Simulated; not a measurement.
# C2Fe2O6, r2SCAN +U: a self-consistent calculation at fixed positions

Program: an electronic-structure code (development build), plane waves with its own PAW datasets. The cell is a known structure type with other elements put in, at an estimated volume. It was generated, and needn't be a real material.

## Input

Lengths are in Å, energies in eV and positions fractional. Keys for the starting density, mixing and convergence are left out.

```yaml
crystal:
  lattice:
    - [3.33291268, 3.33291268, 0.0]
    - [3.33291268, -3.33291268, 0.0]
    - [0.0, 0.0, 3.56908333]
  atoms:
    - { symbol: C, position: [0.0, 0.0, 0.0] }
    - { symbol: C, position: [0.5, 0.5, 0.0] }
    - { symbol: Fe, position: [0.0, 0.5, 0.54] }
    - { symbol: Fe, position: [0.5, 0.0, 0.54] }
    - { symbol: O, position: [0.0, 0.5, 0.118] }
    - { symbol: O, position: [0.5, 0.0, 0.118] }
    - { symbol: O, position: [0.25, 0.25, 0.621] }
    - { symbol: O, position: [0.75, 0.75, 0.621] }
    - { symbol: O, position: [0.25, 0.75, 0.621] }
    - { symbol: O, position: [0.75, 0.25, 0.621] }
kpoints:
  mp_grid: { grid: [4, 4, 5], shift: [0.0, 0.0, 0.5] }
magnetization:
  spin_polarized: true
scf:
  occupations: { method: fermi_dirac }
hamiltonian:
  pseudopotentials: { kind: paw }
  xc: r2scan
  hubbard:
    projectors: all-electron-ortho-atomic
    sites:
      - { species: Fe, l: d, u_eff: 5.69 }
      - { species: O, l: p, u_eff: 4.42 }
basis:
  ecutwfc: 500
```

## Result

- Free energy: -12840.2577 eV per cell, -1284.0258 eV per atom (its zero depends on the PAW datasets)
- Energy extrapolated to zero smearing: -12840.2571 eV per cell
- Valence electrons: 76
- k-points at the start of the run: 18
- Spin: collinear
- Total spin moment of the cell: about 4.0 μB

Electrons near each atom are the smooth valence density's integral over a sphere (radii in Å: C 1.06, Fe 1.40, O 0.95). The spheres may overlap, only waves up to 11 Å⁻¹ are summed, and the values aren't ionic charges. The spin moments are the program's own, from other spheres that don't overlap.

| Atom | Electrons | Spin moment, μB |
|---|---|---|
| C 1 | 2.76 | -0.06 |
| C 2 | 2.76 | -0.06 |
| Fe 3 | 20.20 | 1.49 |
| Fe 4 | 20.20 | 1.49 |
| O 5 | 6.02 | 0.14 |
| O 6 | 6.02 | 0.14 |
| O 7 | 5.94 | 0.02 |
| O 8 | 5.94 | 0.02 |
| O 9 | 5.94 | 0.02 |
| O 10 | 5.94 | 0.02 |

Long-wave Fourier components of the smooth valence density, as its integral over the cell times exp(-iG·r), in electrons:

| h k l | d, Å | Re | Im |
|---|---|---|---|
| 0 0 1 | 3.569 | -25.9 | 12.8 |
| 1 1 0 | 3.333 | -28.6 | 0.00 |
| 1 -1 0 | 3.333 | -28.6 | 0.00 |
| 1 1 1 | 2.436 | 16.2 | 0.32 |
| 1 1 -1 | 2.436 | 16.2 | -0.32 |
| 1 -1 1 | 2.436 | 16.2 | 0.32 |
| 1 -1 -1 | 2.436 | 16.2 | -0.32 |
| 0 2 0 | 2.357 | 14.2 | 0.00 |
| 2 0 0 | 2.357 | 14.2 | 0.00 |
| 0 2 1 | 1.967 | -0.95 | -8.48 |
| 0 2 -1 | 1.967 | -0.95 | 8.48 |
| 2 0 1 | 1.967 | -0.95 | -8.48 |
| 2 0 -1 | 1.967 | -0.95 | 8.48 |
| 0 0 2 | 1.784 | 15.4 | -23.1 |

This state isn't known to be the ground state.
